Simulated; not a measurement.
# KRh2P2, HSE06 with spin-orbit coupling: a self-consistent calculation at fixed positions

Program: an electronic-structure code (development build), plane waves with its own PAW datasets. The cell is strained, with displaced atoms. It was generated, and needn't be a real material.

## Input

Lengths are in Å, energies in eV and positions fractional. Keys for the starting density, mixing and convergence are left out.

```yaml
crystal:
  lattice:
    - [0.020172, 3.926347, 0.014979]
    - [3.898928, 0.020172, 0.024281]
    - [1.918958, 1.948219, -6.629221]
  atoms:
    - { symbol: K, position: [0.003405, 0.996349, 0.001237] }
    - { symbol: Rh, position: [0.756082, 0.258555, 0.488712] }
    - { symbol: Rh, position: [0.253794, 0.754589, 0.502448] }
    - { symbol: P, position: [0.360463, 0.356355, 0.273907] }
    - { symbol: P, position: [0.631505, 0.648902, 0.727485] }
kpoints:
  mp_grid: { grid: [3, 3, 2], shift: [0, 0, 0] }
magnetization:
  noncollinear: true
  spin_orbit: true
scf:
  occupations: { method: fermi_dirac }
hamiltonian:
  pseudopotentials: { kind: paw_fr }
  xc: hse06
basis:
  ecutwfc: 420
```

## Result

The hybrid ran on the mesh above. Its free energy and density were then corrected to a 5×5×3 mesh, by adding the change that a PBE run showed between the two meshes.

- Free energy: -15861.3993 eV per cell, -3172.2799 eV per atom (its zero depends on the PAW datasets)
- Valence electrons: 53
- k-points at the start of the run: 10
- Spin: spinor wavefunctions, with every site's spin moment under 0.01 μB

Electrons near each atom are the smooth valence density's integral over a sphere (radii in Å: K 1.40, Rh 1.40, P 1.39). The spheres may overlap, only waves up to 11 Å⁻¹ are summed, and the values aren't ionic charges.

| Atom | Electrons |
|---|---|
| K 1 | 7.86 |
| Rh 2 | 16.36 |
| Rh 3 | 16.36 |
| P 4 | 4.59 |
| P 5 | 4.49 |

Long-wave Fourier components of the smooth valence density, as its integral over the cell times exp(-iG·r), in electrons:

| h k l | d, Å | Re | Im |
|---|---|---|---|
| 0 0 1 | 6.648 | -24.2 | -0.91 |
| 1 0 0 | 3.773 | 2.77 | -0.22 |
| 1 0 1 | 3.758 | 3.56 | -0.25 |
| 0 1 0 | 3.753 | 2.56 | 0.20 |
| 0 1 1 | 3.729 | 1.63 | 0.18 |
| 0 0 2 | 3.324 | 24.3 | 1.23 |
| 1 0 -1 | 2.950 | 6.60 | 0.07 |
| 0 1 -1 | 2.945 | 8.93 | 0.04 |
| 1 0 2 | 2.928 | 5.93 | -0.18 |
| 0 1 2 | 2.910 | 8.95 | 0.00 |
| 1 1 1 | 2.781 | -12.4 | 0.88 |
| 1 -1 0 | 2.752 | -12.3 | -0.29 |
| 1 1 0 | 2.578 | 22.4 | -1.34 |
| 1 1 2 | 2.553 | 22.4 | -0.38 |

This state isn't known to be the ground state.
